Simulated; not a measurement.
# Pb2I2F2, r2SCAN: a self-consistent calculation at fixed positions

Program: an electronic-structure code (development build), plane waves with its own PAW datasets. The cell matches entry 2200401 of the Crystallography Open Database, at 0.991 times its volume per atom.

## Input

Lengths are in Å, energies in eV and positions fractional. Keys for the starting density, mixing and convergence are left out.

```yaml
crystal:
  lattice:
    - [4.22476, 0.0, 0.0]
    - [0.0, 4.22476, 0.0]
    - [0.0, 0.0, 8.773751]
  atoms:
    - { symbol: Pb, position: [0.25, 0.25, 0.16392] }
    - { symbol: Pb, position: [0.75, 0.75, 0.83608] }
    - { symbol: I, position: [0.25, 0.25, 0.66297] }
    - { symbol: I, position: [0.75, 0.75, 0.33703] }
    - { symbol: F, position: [0.75, 0.25, 0.0] }
    - { symbol: F, position: [0.25, 0.75, 0.0] }
kpoints:
  mp_grid: { grid: [4, 4, 2], shift: [0.5, 0.5, 0.0] }
magnetization:
  spin_polarized: false
scf:
  occupations: { method: cold, width: 0.1508 }
  lower_state_search: "off"
hamiltonian:
  pseudopotentials: { kind: paw }
  xc: r2scan
basis:
  ecutwfc: 500
```

## Result

- Free energy: -40521.4710 eV per cell, -6753.5785 eV per atom (its zero depends on the PAW datasets)
- Energy extrapolated to zero smearing: -40521.4710 eV per cell
- Valence electrons: 76
- k-points at the start of the run: 6
- Spin: not polarised

Electrons near each atom are the smooth valence density's integral over a sphere (radii in Å: Pb 1.40, I 1.40, F 0.96). The spheres may overlap, only waves up to 11 Å⁻¹ are summed, and the values aren't ionic charges.

| Atom | Electrons |
|---|---|
| Pb 1 | 11.74 |
| Pb 2 | 11.74 |
| I 3 | 15.11 |
| I 4 | 15.11 |
| F 5 | 6.70 |
| F 6 | 6.70 |

Long-wave Fourier components of the smooth valence density, as its integral over the cell times exp(-iG·r), in electrons:

| h k l | d, Å | Re | Im |
|---|---|---|---|
| 0 0 1 | 8.774 | 10.2 | 0.00 |
| 0 0 2 | 4.387 | -8.80 | 0.00 |
| 0 1 1 | 3.807 | 5.13 | 0.00 |
| 0 1 -1 | 3.807 | -5.13 | 0.00 |
| 1 0 1 | 3.807 | 5.13 | 0.00 |
| 1 0 -1 | 3.807 | -5.13 | 0.00 |
| 0 1 2 | 3.043 | -31.5 | 0.00 |
| 0 1 -2 | 3.043 | 31.5 | 0.00 |
| 1 0 2 | 3.043 | -31.5 | 0.00 |
| 1 0 -2 | 3.043 | 31.5 | 0.00 |
| 1 1 0 | 2.987 | -23.9 | 0.00 |
| 1 -1 0 | 2.987 | 23.9 | 0.00 |
| 0 0 3 | 2.925 | 16.0 | 0.00 |
| 1 1 1 | 2.828 | 13.4 | 0.00 |

This state isn't known to be the ground state.
